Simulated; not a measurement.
# Fe9, r2SCAN: a self-consistent calculation at fixed positions

Program: an electronic-structure code (development build), plane waves with its own PAW datasets. The system is an isolated atom, molecule or cluster in a periodic box.

## Input

Lengths are in Å, energies in eV and positions fractional. Keys for the starting density, mixing and convergence are left out.

```yaml
crystal:
  lattice:
    - [12.573543, 0.0, 0.0]
    - [0.0, 12.573543, 0.0]
    - [0.0, 0.0, 12.573543]
  atoms:
    - { symbol: Fe, position: [0.40372773, 0.4444172, 0.337697092] }
    - { symbol: Fe, position: [0.403746981, 0.333284944, 0.5] }
    - { symbol: Fe, position: [0.40372773, 0.4444172, 0.662302908] }
    - { symbol: Fe, position: [0.307493962, 0.5, 0.5] }
    - { symbol: Fe, position: [0.596233769, 0.5555828, 0.337697092] }
    - { symbol: Fe, position: [0.596253019, 0.666715056, 0.5] }
    - { symbol: Fe, position: [0.692506038, 0.5, 0.5] }
    - { symbol: Fe, position: [0.5, 0.5, 0.5] }
    - { symbol: Fe, position: [0.596233769, 0.5555828, 0.662302908] }
kpoints:
  mp_grid: { grid: [1, 1, 1], shift: [0.0, 0.0, 0.0] }
magnetization:
  spin_polarized: false
scf:
  occupations: { method: fermi_dirac, width: 0.04 }
  lower_state_search: "off"
hamiltonian:
  pseudopotentials: { kind: paw }
  xc: r2scan
basis:
  ecutwfc: 500
```

## Result

- Free energy: -40333.6764 eV per cell, -4481.5196 eV per atom (its zero depends on the PAW datasets)
- Energy extrapolated to zero smearing: -40333.5536 eV per cell
- Valence electrons: 144
- k-points at the start of the run: 1
- Spin: not polarised

Electrons near each atom are the smooth valence density's integral over a sphere (radii in Å: Fe 1.40). The spheres may overlap, only waves up to 11 Å⁻¹ are summed, and the values aren't ionic charges.

| Atom | Electrons |
|---|---|
| Fe 1 | 15.25 |
| Fe 2 | 15.34 |
| Fe 3 | 15.25 |
| Fe 4 | 15.34 |
| Fe 5 | 15.25 |
| Fe 6 | 15.34 |
| Fe 7 | 15.34 |
| Fe 8 | 15.81 |
| Fe 9 | 15.25 |

Long-wave Fourier components of the smooth valence density, as its integral over the cell times exp(-iG·r), in electrons:

| h k l | d, Å | Re | Im |
|---|---|---|---|
| 0 0 1 | 12.573 | -111 | 0.00 |
| 0 1 0 | 12.573 | -121 | 0.00 |
| 1 0 0 | 12.573 | -104 | -0.01 |
| 0 1 1 | 8.891 | 91.6 | 0.00 |
| 0 1 -1 | 8.891 | 91.6 | 0.00 |
| 1 0 1 | 8.891 | 77.9 | 0.00 |
| 1 0 -1 | 8.891 | 77.9 | 0.00 |
| 1 1 0 | 8.891 | 59.2 | 0.00 |
| 1 -1 0 | 8.891 | 113 | 0.01 |
| 1 1 1 | 7.259 | -41.5 | 0.00 |
| 1 1 -1 | 7.259 | -41.5 | 0.00 |
| 1 -1 1 | 7.259 | -83.5 | 0.00 |
| 1 -1 -1 | 7.259 | -83.5 | 0.00 |
| 0 0 2 | 6.287 | 47.0 | 0.00 |

This state isn't known to be the ground state.
